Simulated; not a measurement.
# Sc6Os2C8, a composed functional: a self-consistent calculation at fixed positions

Program: an electronic-structure code (development build), plane waves with its own PAW datasets. The cell is a slab in vacuum. It was generated, and needn't be a real material.

## Input

Lengths are in Å, energies in eV and positions fractional. Keys for the starting density, mixing and convergence are left out.

```yaml
crystal:
  lattice:
    - [3.273249, 0.0, 0.0]
    - [0.039711, 4.572977, 0.0]
    - [0.0, 0.0, 27.94970256]
  atoms:
    - { symbol: Sc, position: [0.627922, 0.976833, 0.46956308] }
    - { symbol: Sc, position: [0.070728, 0.53849, 0.69588227] }
    - { symbol: Sc, position: [0.5568, 0.452212, 0.38672159] }
    - { symbol: Sc, position: [0.144378, 0.010943, 0.61307171] }
    - { symbol: Sc, position: [0.037178, 0.955382, 0.33650403] }
    - { symbol: Sc, position: [0.601327, 0.458302, 0.55260882] }
    - { symbol: Os, position: [0.078173, 0.443956, 0.47610577] }
    - { symbol: Os, position: [0.63885, 0.037545, 0.69472754] }
    - { symbol: C, position: [0.535986, 0.602054, 0.30411773] }
    - { symbol: C, position: [0.090434, 0.183322, 0.52794029] }
    - { symbol: C, position: [0.624301, 0.292538, 0.30683001] }
    - { symbol: C, position: [0.027802, 0.832233, 0.52678555] }
    - { symbol: C, position: [0.07652, 0.813794, 0.41605139] }
    - { symbol: C, position: [0.599043, 0.352931, 0.63758644] }
    - { symbol: C, position: [0.014007, 0.111918, 0.41330411] }
    - { symbol: C, position: [0.660926, 0.668725, 0.64165365] }
kpoints:
  mp_grid: { grid: [6, 4, 1], shift: [0.0, 0.0, 0.0] }
magnetization:
  spin_polarized: false
scf:
  occupations: { method: fermi_dirac }
  lower_state_search: "off"
hamiltonian:
  pseudopotentials: { kind: paw }
  xc: { exchange: r2scan, correlation: pbe }
efield:
  axis: 3
  dipole_correction: true
  amplitude: 0.22
basis:
  ecutwfc: 500
```

## Result

- Free energy: -37647.7854 eV per cell, -2352.9866 eV per atom (its zero depends on the PAW datasets)
- Energy extrapolated to zero smearing: -37647.6719 eV per cell
- Valence electrons: 130
- k-points at the start of the run: 14
- Spin: not polarised

Electrons near each atom are the smooth valence density's integral over a sphere (radii in Å: Sc 1.40, Os 1.40, C 1.06). The spheres may overlap, only waves up to 11 Å⁻¹ are summed, and the values aren't ionic charges.

| Atom | Electrons |
|---|---|
| Sc 1 | 10.21 |
| Sc 2 | 9.84 |
| Sc 3 | 9.78 |
| Sc 4 | 9.75 |
| Sc 5 | 9.72 |
| Sc 6 | 9.98 |
| Os 7 | 15.35 |
| Os 8 | 14.88 |
| C 9 | 3.82 |
| C 10 | 4.26 |
| C 11 | 3.89 |
| C 12 | 3.89 |
| C 13 | 4.25 |
| C 14 | 4.11 |
| C 15 | 4.33 |
| C 16 | 4.13 |

Long-wave Fourier components of the smooth valence density, as its integral over the cell times exp(-iG·r), in electrons:

| h k l | d, Å | Re | Im |
|---|---|---|---|
| 0 0 1 | 27.950 | -90.4 | 10.9 |
| 0 0 2 | 13.975 | 14.8 | -3.67 |
| 0 0 3 | 9.317 | 21.8 | -13.3 |
| 0 0 4 | 6.987 | -2.01 | 18.0 |
| 0 0 5 | 5.590 | -26.6 | -5.99 |
| 0 0 6 | 4.658 | 22.3 | -4.74 |
| 0 1 0 | 4.573 | 0.61 | -7.15 |
| 0 1 1 | 4.513 | 3.60 | 10.4 |
| 0 1 -1 | 4.513 | 1.51 | 1.92 |
| 0 1 2 | 4.346 | -9.55 | -7.69 |
| 0 1 -2 | 4.346 | -7.55 | -0.80 |
| 0 1 3 | 4.105 | 10.9 | 2.43 |
| 0 1 -3 | 4.105 | 10.6 | 3.43 |
| 0 0 7 | 3.993 | 2.39 | 0.36 |

This state isn't known to be the ground state.
